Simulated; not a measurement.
# O12Au8, PBE: a self-consistent calculation at fixed positions

Program: an electronic-structure code (development build), plane waves with its own PAW datasets. The cell is disordered. It was generated, and needn't be a real material.

## Input

Lengths are in Å, energies in eV and positions fractional. Keys for the starting density, mixing and convergence are left out.

```yaml
crystal:
  lattice:
    - [7.170808, -0.331146, -0.261421]
    - [1.037164, 5.994999, -0.001656]
    - [0.281077, 0.242514, 6.742699]
  atoms:
    - { symbol: O, position: [0.122994, 0.7896, 0.450531] }
    - { symbol: O, position: [0.535849, 0.465559, 0.313503] }
    - { symbol: O, position: [0.046548, 0.441034, 0.906838] }
    - { symbol: O, position: [0.666075, 0.18039, 0.996278] }
    - { symbol: O, position: [0.558563, 0.248013, 0.70619] }
    - { symbol: O, position: [0.887367, 0.153317, 0.815534] }
    - { symbol: O, position: [0.393532, 0.520386, 0.769835] }
    - { symbol: O, position: [0.806908, 0.896293, 0.985211] }
    - { symbol: O, position: [0.211103, 0.548943, 0.284605] }
    - { symbol: O, position: [0.392441, 0.641679, 0.102038] }
    - { symbol: O, position: [0.639794, 0.489477, 0.907926] }
    - { symbol: O, position: [0.032991, 0.462523, 0.470934] }
    - { symbol: Au, position: [0.904433, 0.077437, 0.278813] }
    - { symbol: Au, position: [0.534755, 0.895375, 0.31531] }
    - { symbol: Au, position: [0.826484, 0.743306, 0.614479] }
    - { symbol: Au, position: [0.123166, 0.820359, 0.902105] }
    - { symbol: Au, position: [0.225454, 0.200112, 0.657978] }
    - { symbol: Au, position: [0.50746, 0.879783, 0.847795] }
    - { symbol: Au, position: [0.840495, 0.55883, 0.186128] }
    - { symbol: Au, position: [0.330449, 0.255787, 0.072481] }
kpoints:
  mp_grid: { grid: [3, 3, 3], shift: [0.0, 0.5, 0.5] }
magnetization:
  spin_polarized: false
scf:
  occupations: { method: cold, width: 0.0416 }
  lower_state_search: "off"
hamiltonian:
  pseudopotentials: { kind: paw }
  xc: pbe
basis:
  ecutwfc: 420
```

## Result

- Free energy: -111949.6176 eV per cell, -5597.4809 eV per atom (its zero depends on the PAW datasets)
- Energy extrapolated to zero smearing: -111949.6184 eV per cell
- Valence electrons: 224
- k-points at the start of the run: 14
- Spin: not polarised

Electrons near each atom are the smooth valence density's integral over a sphere (radii in Å: O 0.95, Au 1.40). The spheres may overlap, only waves up to 11 Å⁻¹ are summed, and the values aren't ionic charges.

| Atom | Electrons |
|---|---|
| O 1 | 5.24 |
| O 2 | 5.22 |
| O 3 | 5.29 |
| O 4 | 5.25 |
| O 5 | 5.21 |
| O 6 | 5.20 |
| O 7 | 5.23 |
| O 8 | 5.37 |
| O 9 | 5.22 |
| O 10 | 5.31 |
| O 11 | 5.24 |
| O 12 | 5.33 |
| Au 13 | 17.50 |
| Au 14 | 17.54 |
| Au 15 | 17.55 |
| Au 16 | 17.56 |
| Au 17 | 17.51 |
| Au 18 | 17.64 |
| Au 19 | 17.51 |
| Au 20 | 17.54 |

Long-wave Fourier components of the smooth valence density, as the integral over the cell of the density times exp(-iG·r), in electrons:

| h k l | d, Å | Re | Im |
|---|---|---|---|
| 1 0 0 | 7.127 | 0.60 | 2.17 |
| 0 0 1 | 6.747 | 25.8 | -0.08 |
| 0 1 0 | 6.031 | 11.0 | 14.4 |
| 1 1 0 | 4.916 | -28.3 | 6.95 |
| 1 0 -1 | 4.904 | -29.9 | -3.15 |
| 1 0 1 | 4.895 | 2.99 | -8.67 |
| 0 1 1 | 4.594 | -1.88 | 5.60 |
| 0 1 -1 | 4.405 | -0.20 | -13.8 |
| 1 -1 0 | 4.345 | 14.1 | 0.45 |
| 1 1 1 | 4.037 | 11.5 | -2.51 |
| 1 1 -1 | 3.912 | 14.5 | 7.88 |
| 1 -1 -1 | 3.706 | -21.4 | -13.5 |
| 1 -1 1 | 3.602 | 4.45 | 3.25 |
| 2 0 0 | 3.563 | 5.53 | 14.0 |

This state isn't known to be the ground state.
